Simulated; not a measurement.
# La2NiO4, r2SCAN: a self-consistent calculation at fixed positions

Program: an electronic-structure code (development build), plane waves with its own PAW datasets. The cell is strained, with displaced atoms. It was generated, and needn't be a real material.

## Input

Lengths are in Å, energies in eV and positions fractional. Keys for the starting density, mixing and convergence are left out.

```yaml
crystal:
  lattice:
    - [0.154006, 3.950213, -0.095884]
    - [3.96967, 0.154006, -0.122616]
    - [2.262226, 2.20881, -6.517309]
  atoms:
    - { symbol: La, position: [0.328296, 0.366333, 0.331547] }
    - { symbol: La, position: [0.61833, 0.586896, 0.727732] }
    - { symbol: Ni, position: [0.006572, 0.038313, 0.978206] }
    - { symbol: O, position: [0.562258, 0.016081, 0.050791] }
    - { symbol: O, position: [0.026798, 0.457848, 0.98818] }
    - { symbol: O, position: [0.135216, 0.113118, 0.675862] }
    - { symbol: O, position: [0.862154, 0.781851, 0.339334] }
kpoints:
  mp_grid: { grid: [5, 5, 3], shift: [0.0, 0.0, 0.0] }
magnetization:
  spin_polarized: false
scf:
  occupations: { method: tetrahedron }
  lower_state_search: "off"
hamiltonian:
  pseudopotentials: { kind: paw }
  xc: r2scan
basis:
  ecutwfc: 500
```

## Result

- Free energy: -20655.0224 eV per cell, -2950.7175 eV per atom (its zero depends on the PAW datasets)
- Valence electrons: 64
- k-points at the start of the run: 38
- Spin: not polarised

Electrons near each atom are the smooth valence density's integral over a sphere (radii in Å: La 1.40, Ni 1.38, O 0.95). The spheres may overlap, only waves up to 11 Å⁻¹ are summed, and the values aren't ionic charges.

| Atom | Electrons |
|---|---|
| La 1 | 8.22 |
| La 2 | 8.20 |
| Ni 3 | 19.06 |
| O 4 | 5.78 |
| O 5 | 5.76 |
| O 6 | 5.71 |
| O 7 | 5.62 |

Long-wave Fourier components of the smooth valence density, as its integral over the cell times exp(-iG·r), in electrons:

| h k l | d, Å | Re | Im |
|---|---|---|---|
| 0 0 1 | 6.394 | 16.8 | 2.11 |
| 0 1 1 | 3.844 | 15.6 | -3.79 |
| 1 0 1 | 3.812 | 13.2 | 4.25 |
| 0 1 0 | 3.717 | 10.9 | -4.89 |
| 1 0 0 | 3.717 | 15.1 | -0.61 |
| 0 0 2 | 3.197 | 10.4 | 4.75 |
| 0 1 2 | 2.989 | 11.6 | -8.37 |
| 1 0 2 | 2.960 | 13.8 | 6.12 |
| 1 1 1 | 2.902 | 21.5 | 4.03 |
| 1 0 -1 | 2.830 | 10.6 | -1.24 |
| 0 1 -1 | 2.817 | 9.79 | -5.94 |
| 1 1 2 | 2.723 | -2.43 | 1.61 |
| 1 -1 0 | 2.691 | 19.1 | 2.97 |
| 1 1 0 | 2.570 | 1.60 | -2.93 |

This state isn't known to be the ground state.
